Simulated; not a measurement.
# K2F6Co2, r2SCAN: a self-consistent calculation at fixed positions

Program: an electronic-structure code (development build), plane waves with its own PAW datasets. The cell is a slab in vacuum. It was generated, and needn't be a real material.

## Input

Lengths are in Å, energies in eV and positions fractional. Keys for the starting density, mixing and convergence are left out.

```yaml
crystal:
  lattice:
    - [4.139409, 0.0, 0.0]
    - [-0.044912, -4.111993, 0.0]
    - [0.0, 0.0, 19.455115]
  atoms:
    - { symbol: K, position: [0.014399, 0.03382, 0.060092] }
    - { symbol: K, position: [0.992686, 0.037984, 0.265006] }
    - { symbol: F, position: [0.015967, 0.509123, 0.155352] }
    - { symbol: F, position: [0.008669, 0.522073, 0.371369] }
    - { symbol: F, position: [0.513488, 0.491136, 0.045933] }
    - { symbol: F, position: [0.529185, 0.549665, 0.258173] }
    - { symbol: F, position: [0.512929, 0.021447, 0.152647] }
    - { symbol: F, position: [0.564779, 0.995929, 0.370088] }
    - { symbol: Co, position: [0.475326, 0.504581, 0.153981] }
    - { symbol: Co, position: [0.5371, 0.533008, 0.370506] }
kpoints:
  mp_grid: { grid: [4, 5, 1], shift: [0.5, 0.0, 0.0] }
magnetization:
  spin_polarized: false
scf:
  occupations: { method: fermi_dirac }
  lower_state_search: "off"
hamiltonian:
  pseudopotentials: { kind: paw }
  xc: r2scan
basis:
  ecutwfc: 500
```

## Result

- Free energy: -18210.0710 eV per cell, -1821.0071 eV per atom (its zero depends on the PAW datasets)
- Energy extrapolated to zero smearing: -18209.9621 eV per cell
- Valence electrons: 94
- k-points at the start of the run: 10
- Spin: not polarised

Electrons near each atom are the smooth valence density's integral over a sphere (radii in Å: K 1.40, F 0.96, Co 1.39). The spheres may overlap, only waves up to 11 Å⁻¹ are summed, and the values aren't ionic charges.

| Atom | Electrons |
|---|---|
| K 1 | 7.83 |
| K 2 | 7.82 |
| F 3 | 6.73 |
| F 4 | 6.70 |
| F 5 | 6.68 |
| F 6 | 6.70 |
| F 7 | 6.72 |
| F 8 | 6.71 |
| Co 9 | 16.49 |
| Co 10 | 16.27 |

Long-wave Fourier components of the smooth valence density, as its integral over the cell times exp(-iG·r), in electrons:

| h k l | d, Å | Re | Im |
|---|---|---|---|
| 0 0 1 | 19.455 | 9.98 | -68.7 |
| 0 0 2 | 9.728 | -15.6 | -5.29 |
| 0 0 3 | 6.485 | 4.78 | -23.8 |
| 0 0 4 | 4.864 | -32.3 | -1.42 |
| 1 0 0 | 4.139 | -26.8 | 4.49 |
| 0 1 0 | 4.112 | -27.6 | 2.57 |
| 1 0 1 | 4.048 | 3.82 | 15.1 |
| 1 0 -1 | 4.048 | -2.93 | -25.2 |
| 0 1 1 | 4.023 | 3.44 | 16.5 |
| 0 1 -1 | 4.023 | -1.79 | -25.0 |
| 0 0 5 | 3.891 | 13.5 | 23.2 |
| 1 0 2 | 3.809 | -2.87 | -1.16 |
| 1 0 -2 | 3.809 | 12.3 | -0.54 |
| 0 1 2 | 3.788 | 0.00 | -2.61 |

This state isn't known to be the ground state.
